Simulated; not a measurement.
# CNH5, PBE: a self-consistent calculation at fixed positions

Program: an electronic-structure code (development build), plane waves with its own PAW datasets. The system is an isolated atom, molecule or cluster in a periodic box.

## Input

Lengths are in Å, energies in eV and positions fractional. Keys for the starting density, mixing and convergence are left out.

```yaml
crystal:
  lattice:
    - [10.226146, 0.0, 0.0]
    - [0.0, 10.057419, 0.0]
    - [0.0, 0.0, 10.479917]
  atoms:
    - { symbol: C, position: [0.534588052, 0.508760817, 0.45259786] }
    - { symbol: "N", position: [0.430478167, 0.533718647, 0.550876093] }
    - { symbol: H, position: [0.507822481, 0.546271476, 0.374824404] }
    - { symbol: H, position: [0.615874011, 0.553014097, 0.490710674] }
    - { symbol: H, position: [0.547474623, 0.390570229, 0.436933346] }
    - { symbol: H, position: [0.384125989, 0.609429771, 0.520427262] }
    - { symbol: H, position: [0.475372814, 0.562976807, 0.625175596] }
kpoints:
  mp_grid: { grid: [1, 1, 1], shift: [0.0, 0.0, 0.0] }
magnetization:
  spin_polarized: false
scf:
  occupations: { method: fermi_dirac }
  lower_state_search: "off"
hamiltonian:
  pseudopotentials: { kind: paw }
  xc: pbe
basis:
  ecutwfc: 420
```

## Result

- Free energy: -714.2461 eV per cell, -102.0352 eV per atom (its zero depends on the PAW datasets)
- Energy extrapolated to zero smearing: -714.2461 eV per cell
- Valence electrons: 14
- k-points at the start of the run: 1
- Spin: not polarised

Electrons near each atom are the smooth valence density's integral over a sphere (radii in Å: C 1.06, N 1.02, H 0.66). The spheres may overlap, only waves up to 11 Å⁻¹ are summed, and the values aren't ionic charges.

| Atom | Electrons |
|---|---|
| C 1 | 4.77 |
| N 2 | 5.56 |
| H 3 | 1.10 |
| H 4 | 0.97 |
| H 5 | 0.76 |
| H 6 | 1.11 |
| H 7 | 1.11 |

Long-wave Fourier components of the smooth valence density, as its integral over the cell times exp(-iG·r), in electrons:

| h k l | d, Å | Re | Im |
|---|---|---|---|
| 0 0 1 | 10.480 | -12.5 | 0.13 |
| 1 0 0 | 10.226 | -12.3 | -1.13 |
| 0 1 0 | 10.057 | -12.8 | 2.02 |
| 1 0 1 | 7.319 | 12.2 | 1.02 |
| 1 0 -1 | 7.319 | 9.63 | 0.99 |
| 0 1 1 | 7.256 | 10.8 | -1.92 |
| 0 1 -1 | 7.256 | 11.9 | -1.65 |
| 1 1 0 | 7.171 | 12.0 | -0.68 |
| 1 -1 0 | 7.171 | 10.6 | 2.71 |
| 1 1 1 | 5.918 | -11.3 | 0.76 |
| 1 1 -1 | 5.918 | -9.92 | 0.40 |
| 1 -1 1 | 5.918 | -11.0 | -2.55 |
| 1 -1 -1 | 5.918 | -7.69 | -2.21 |
| 0 0 2 | 5.240 | 8.66 | -0.30 |

This state isn't known to be the ground state.
